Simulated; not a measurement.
# EuAg4In8, PBE: a self-consistent calculation at fixed positions

Program: an electronic-structure code (development build), plane waves with its own PAW datasets. The cell is strained, with displaced atoms. It was generated, and needn't be a real material.

## Input

Lengths are in Å, energies in eV and positions fractional. Keys for the starting density, mixing and convergence are left out.

```yaml
crystal:
  lattice:
    - [-0.004649, -0.195307, 5.602224]
    - [4.949366, -4.925641, 2.963503]
    - [5.066273, 5.037898, -2.971423]
  atoms:
    - { symbol: Eu, position: [0.976148, 0.99271, 0.005372] }
    - { symbol: Ag, position: [0.518233, 0.003871, 0.505121] }
    - { symbol: Ag, position: [0.503408, 0.488782, 0.991315] }
    - { symbol: Ag, position: [0.034433, 0.986334, 0.523474] }
    - { symbol: Ag, position: [0.00643, 0.488308, 0.002289] }
    - { symbol: In, position: [0.993286, 0.334782, 0.334828] }
    - { symbol: In, position: [0.34858, 0.651349, 0.364886] }
    - { symbol: In, position: [0.006101, 0.631912, 0.637407] }
    - { symbol: In, position: [0.648923, 0.348582, 0.650456] }
    - { symbol: In, position: [0.518073, 0.786557, 0.789902] }
    - { symbol: In, position: [0.282722, 0.206413, 0.775408] }
    - { symbol: In, position: [0.490386, 0.214406, 0.224381] }
    - { symbol: In, position: [0.717756, 0.801576, 0.221025] }
kpoints:
  mp_grid: { grid: [4, 3, 3], shift: [0.0, 0.5, 0.0] }
magnetization:
  spin_polarized: false
scf:
  occupations: { method: fermi_dirac }
  lower_state_search: "off"
hamiltonian:
  pseudopotentials: { kind: paw }
  xc: pbe
basis:
  ecutwfc: 420
```

## Result

- Free energy: -83905.3306 eV per cell, -6454.2562 eV per atom (its zero depends on the PAW datasets)
- Energy extrapolated to zero smearing: -83904.8604 eV per cell
- Valence electrons: 197
- k-points at the start of the run: 19
- Spin: not polarised

Electrons near each atom are the smooth valence density's integral over a sphere (radii in Å: Eu 1.40, Ag 1.40, In 1.40). The spheres may overlap, only waves up to 11 Å⁻¹ are summed, and the values aren't ionic charges.

| Atom | Electrons |
|---|---|
| Eu 1 | 14.74 |
| Ag 2 | 18.21 |
| Ag 3 | 18.14 |
| Ag 4 | 18.26 |
| Ag 5 | 18.19 |
| In 6 | 11.52 |
| In 7 | 11.51 |
| In 8 | 11.49 |
| In 9 | 11.52 |
| In 10 | 11.62 |
| In 11 | 11.60 |
| In 12 | 11.60 |
| In 13 | 11.56 |

Long-wave Fourier components of the smooth valence density, as its integral over the cell times exp(-iG·r), in electrons:

| h k l | d, Å | Re | Im |
|---|---|---|---|
| 0 0 1 | 7.066 | -4.01 | 2.68 |
| 0 1 0 | 6.907 | -0.17 | -2.37 |
| 0 1 1 | 5.007 | -35.0 | -2.50 |
| 1 1 -1 | 5.002 | -5.24 | -0.21 |
| 1 0 -1 | 4.883 | -2.06 | 5.47 |
| 1 1 0 | 4.882 | -4.80 | 2.65 |
| 0 1 -1 | 4.874 | -33.5 | -2.85 |
| 1 0 0 | 4.713 | -3.42 | 0.56 |
| 1 1 -2 | 3.580 | 10.2 | 3.99 |
| 1 0 -2 | 3.560 | 8.60 | 6.66 |
| 1 2 -1 | 3.537 | 4.57 | -1.98 |
| 0 0 2 | 3.533 | 25.1 | -4.16 |
| 1 2 0 | 3.518 | 3.48 | 2.70 |
| 0 2 0 | 3.454 | 26.0 | 6.43 |

This state isn't known to be the ground state.
